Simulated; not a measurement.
# KAs, PBE: a self-consistent calculation at fixed positions

Program: an electronic-structure code (development build), plane waves with its own PAW datasets. The cell is a known structure type with other elements put in, at an estimated volume. It was generated, and needn't be a real material.

## Input

Lengths are in Å, energies in eV and positions fractional. Keys for the starting density, mixing and convergence are left out.

```yaml
crystal:
  lattice:
    - [0.0, 3.133702, 3.133702]
    - [3.133702, 0.0, 3.133702]
    - [3.133702, 3.133702, 0.0]
  atoms:
    - { symbol: K, position: [0.5, 0.5, 0.5] }
    - { symbol: As, position: [0.0, 0.0, 0.0] }
kpoints:
  mp_grid: { grid: [5, 5, 5], shift: [0.0, 0.0, 0.0] }
magnetization:
  spin_polarized: false
scf:
  occupations: { method: fermi_dirac }
  lower_state_search: "off"
hamiltonian:
  pseudopotentials: { kind: paw }
  xc: pbe
basis:
  ecutwfc: 420
```

## Result

- Free energy: -6392.7675 eV per cell, -3196.3838 eV per atom (its zero depends on the PAW datasets)
- Energy extrapolated to zero smearing: -6392.6934 eV per cell
- Valence electrons: 24
- k-points at the start of the run: 10
- Spin: not polarised

Electrons near each atom are the smooth valence density's integral over a sphere (radii in Å: K 1.40, As 1.40). The spheres may overlap, only waves up to 11 Å⁻¹ are summed, and the values aren't ionic charges.

| Atom | Electrons |
|---|---|
| K 1 | 7.95 |
| As 2 | 13.73 |

Long-wave Fourier components of the smooth valence density, as its integral over the cell times exp(-iG·r), in electrons:

| h k l | d, Å | Re | Im |
|---|---|---|---|
| 0 1 0 | 3.619 | 5.33 | 0.00 |
| 1 0 0 | 3.619 | 5.33 | 0.00 |
| 0 0 1 | 3.619 | 5.33 | 0.00 |
| 1 1 1 | 3.619 | 5.33 | 0.00 |
| 0 1 1 | 3.134 | 15.5 | 0.00 |
| 1 0 1 | 3.134 | 15.5 | 0.00 |
| 1 1 0 | 3.134 | 15.5 | 0.00 |
| 1 -1 0 | 2.216 | 11.4 | 0.00 |
| 0 1 -1 | 2.216 | 11.4 | 0.00 |
| 1 0 -1 | 2.216 | 11.4 | 0.00 |
| 1 2 1 | 2.216 | 11.4 | 0.00 |
| 2 1 1 | 2.216 | 11.4 | 0.00 |
| 1 1 2 | 2.216 | 11.4 | 0.00 |
| 1 -1 1 | 1.890 | 4.09 | 0.00 |

This state isn't known to be the ground state.
